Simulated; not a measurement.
# IrAl, r2SCAN +U: a self-consistent calculation at fixed positions

Program: an electronic-structure code (development build), plane waves with its own PAW datasets. The cell is a known structure type with other elements put in, at an estimated volume. It was generated, and needn't be a real material.

## Input

Lengths are in Å, energies in eV and positions fractional. Keys for the starting density, mixing and convergence are left out.

```yaml
crystal:
  lattice:
    - [2.979767, 0.0, 0.0]
    - [0.0, 2.979767, 0.0]
    - [0.0, 0.0, 2.979767]
  atoms:
    - { symbol: Ir, position: [0.5, 0.5, 0.5] }
    - { symbol: Al, position: [0.0, 0.0, 0.0] }
kpoints:
  mp_grid: { grid: [6, 6, 6], shift: [0.5, 0.5, 0.5] }
magnetization:
  spin_polarized: false
scf:
  occupations: { method: fermi_dirac }
  lower_state_search: "off"
hamiltonian:
  pseudopotentials: { kind: paw }
  xc: r2scan
  hubbard:
    projectors: all-electron-ortho-atomic
    sites: [{ species: Ir, l: d, u_eff: 2.31 }]
basis:
  ecutwfc: 500
```

## Result

- Free energy: -12489.6345 eV per cell, -6244.8172 eV per atom (its zero depends on the PAW datasets)
- Energy extrapolated to zero smearing: -12489.6299 eV per cell
- Valence electrons: 20
- k-points at the start of the run: 10
- Spin: not polarised

Electrons near each atom are the smooth valence density's integral over a sphere (radii in Å: Ir 1.40, Al 1.40). The spheres may overlap, only waves up to 11 Å⁻¹ are summed, and the values aren't ionic charges.

| Atom | Electrons |
|---|---|
| Ir 1 | 16.34 |
| Al 2 | 2.72 |

Eigenvalues of the Hubbard occupation matrices (for one spin):

- Ir 1 5d: 0.74 0.74 0.89 0.89 0.89

Long-wave Fourier components of the smooth valence density, as its integral over the cell times exp(-iG·r), in electrons:

| h k l | d, Å | Re | Im |
|---|---|---|---|
| 0 0 1 | 2.980 | -9.48 | 0.00 |
| 0 1 0 | 2.980 | -9.48 | 0.00 |
| 1 0 0 | 2.980 | -9.48 | 0.00 |
| 0 1 1 | 2.107 | 6.11 | 0.00 |
| 0 1 -1 | 2.107 | 6.11 | 0.00 |
| 1 0 1 | 2.107 | 6.11 | 0.00 |
| 1 0 -1 | 2.107 | 6.11 | 0.00 |
| 1 1 0 | 2.107 | 6.11 | 0.00 |
| 1 -1 0 | 2.107 | 6.11 | 0.00 |
| 1 1 1 | 1.720 | -4.33 | 0.00 |
| 1 1 -1 | 1.720 | -4.33 | 0.00 |
| 1 -1 1 | 1.720 | -4.33 | 0.00 |
| 1 -1 -1 | 1.720 | -4.33 | 0.00 |
| 0 0 2 | 1.490 | 2.64 | 0.00 |

This state isn't known to be the ground state.
